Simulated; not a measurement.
# Pd4Se4As4, LDA: a self-consistent calculation at fixed positions

Program: an electronic-structure code (development build), plane waves with its own PAW datasets. The cell is a crystal's, with a point defect. It was generated, and needn't be a real material.

## Input

Lengths are in Å, energies in eV and positions fractional. Keys for the starting density, mixing and convergence are left out.

```yaml
crystal:
  lattice:
    - [6.213053, -1.6e-05, -0.011756]
    - [-1.6e-05, 6.20634, -0.005779]
    - [-0.011756, -0.005779, 6.082124]
  atoms:
    - { symbol: Pd, position: [0.988805, 0.99985, 0.991895] }
    - { symbol: Pd, position: [0.504069, 0.010115, 0.490041] }
    - { symbol: Pd, position: [0.4917, 0.508283, 0.998221] }
    - { symbol: Se, position: [0.006297, 0.499981, 0.504198] }
    - { symbol: As, position: [0.625899, 0.609687, 0.618546] }
    - { symbol: As, position: [0.883843, 0.383503, 0.111692] }
    - { symbol: As, position: [0.119061, 0.888817, 0.383164] }
    - { symbol: As, position: [0.381209, 0.115217, 0.8864] }
    - { symbol: Pd, position: [0.387187, 0.389655, 0.380355] }
    - { symbol: Se, position: [0.105293, 0.618452, 0.884607] }
    - { symbol: Se, position: [0.880201, 0.107234, 0.61469] }
    - { symbol: Se, position: [0.605423, 0.873303, 0.123522] }
kpoints:
  mp_grid: { grid: [3, 3, 3], shift: [0.0, 0.0, 0.0] }
magnetization:
  spin_polarized: false
scf:
  occupations: { method: fermi_dirac }
  lower_state_search: "off"
hamiltonian:
  pseudopotentials: { kind: paw }
  xc: lda
basis:
  ecutwfc: 420
```

## Result

- Free energy: -68007.2684 eV per cell, -5667.2724 eV per atom (its zero depends on the PAW datasets)
- Energy extrapolated to zero smearing: -68007.1831 eV per cell
- Valence electrons: 196
- k-points at the start of the run: 14
- Spin: not polarised

Electrons near each atom are the smooth valence density's integral over a sphere (radii in Å: Pd 1.40, Se 1.40, As 1.40). The spheres may overlap, only waves up to 11 Å⁻¹ are summed, and the values aren't ionic charges.

| Atom | Electrons |
|---|---|
| Pd 1 | 17.40 |
| Pd 2 | 17.41 |
| Pd 3 | 17.42 |
| Se 4 | 15.11 |
| As 5 | 13.96 |
| As 6 | 13.97 |
| As 7 | 13.95 |
| As 8 | 13.91 |
| Pd 9 | 17.33 |
| Se 10 | 15.09 |
| Se 11 | 15.09 |
| Se 12 | 15.08 |

Long-wave Fourier components of the smooth valence density, as the integral over the cell of the density times exp(-iG·r), in electrons:

| h k l | d, Å | Re | Im |
|---|---|---|---|
| 1 0 0 | 6.213 | -3.08 | -0.27 |
| 0 1 0 | 6.206 | 0.07 | -0.14 |
| 0 0 1 | 6.082 | 0.76 | -1.46 |
| 1 -1 0 | 4.391 | 3.60 | 2.22 |
| 1 1 0 | 4.391 | 1.67 | 4.32 |
| 1 0 -1 | 4.355 | 4.71 | -6.19 |
| 0 1 -1 | 4.348 | -1.28 | 4.02 |
| 0 1 1 | 4.340 | -1.93 | 4.27 |
| 1 0 1 | 4.338 | 0.39 | 6.33 |
| 1 1 -1 | 3.567 | 12.9 | -4.70 |
| 1 -1 -1 | 3.562 | 10.0 | 2.15 |
| 1 -1 1 | 3.558 | 13.7 | 1.15 |
| 1 1 1 | 3.553 | 11.7 | -1.80 |
| 2 0 0 | 3.107 | 57.2 | 2.72 |

This state isn't known to be the ground state.
